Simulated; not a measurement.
# Eu2Ag2Ge2, LDA: a self-consistent calculation at fixed positions

Program: an electronic-structure code (development build), plane waves with its own PAW datasets. The cell is a known structure type with other elements put in, at an estimated volume. It was generated, and needn't be a real material.

## Input

Lengths are in Å, energies in eV and positions fractional. Keys for the starting density, mixing and convergence are left out.

```yaml
crystal:
  lattice:
    - [2.26472358, 3.92261346, 0.0]
    - [-2.26472358, 3.92261346, 0.0]
    - [0.0, 0.0, 7.68576688]
  atoms:
    - { symbol: Eu, position: [0.0, 0.0, 0.25] }
    - { symbol: Eu, position: [0.0, 0.0, 0.75] }
    - { symbol: Ag, position: [0.3333, 0.3334, 0.0052] }
    - { symbol: Ag, position: [0.6666, 0.6667, 0.5052] }
    - { symbol: Ge, position: [0.3333, 0.3334, 0.4547] }
    - { symbol: Ge, position: [0.6666, 0.6667, 0.9547] }
kpoints:
  mp_grid: { grid: [5, 5, 3], shift: [0.0, 0.0, 0.5] }
magnetization:
  spin_polarized: false
scf:
  occupations: { method: fermi_dirac, width: 0.0204 }
  lower_state_search: "off"
hamiltonian:
  pseudopotentials: { kind: paw }
  xc: lda
basis:
  ecutwfc: 420
```

## Result

- Free energy: -40468.8220 eV per cell, -6744.8037 eV per atom (its zero depends on the PAW datasets)
- Energy extrapolated to zero smearing: -40468.7119 eV per cell
- Valence electrons: 100
- k-points at the start of the run: 24
- Spin: not polarised

Electrons near each atom are the smooth valence density's integral over a sphere (radii in Å: Eu 1.40, Ag 1.40, Ge 1.40). The spheres may overlap, only waves up to 11 Å⁻¹ are summed, and the values aren't ionic charges.

| Atom | Electrons |
|---|---|
| Eu 1 | 14.74 |
| Eu 2 | 14.74 |
| Ag 3 | 18.17 |
| Ag 4 | 18.17 |
| Ge 5 | 12.97 |
| Ge 6 | 12.97 |

Long-wave Fourier components of the smooth valence density, as the integral over the cell of the density times exp(-iG·r), in electrons:

| h k l | d, Å | Re | Im |
|---|---|---|---|
| 0 1 0 | 3.923 | -2.41 | 0.01 |
| 1 0 0 | 3.923 | -2.41 | -0.01 |
| 1 1 0 | 3.923 | -2.39 | 0.00 |
| 0 0 2 | 3.843 | 24.4 | 10.0 |
| 0 1 1 | 3.494 | -5.95 | -6.61 |
| 0 1 -1 | 3.494 | 5.94 | -6.62 |
| 1 0 1 | 3.494 | -5.94 | -6.62 |
| 1 0 -1 | 3.494 | 5.95 | -6.61 |
| 1 1 1 | 3.494 | 5.95 | 6.62 |
| 1 1 -1 | 3.494 | -5.95 | 6.62 |
| 0 1 2 | 2.745 | -37.1 | -4.17 |
| 0 1 -2 | 2.745 | -37.1 | 4.18 |
| 1 0 2 | 2.745 | -37.1 | -4.18 |
| 1 0 -2 | 2.745 | -37.1 | 4.17 |

This state isn't known to be the ground state. Spin polarisation was switched off, and a magnetic state may lie much lower.
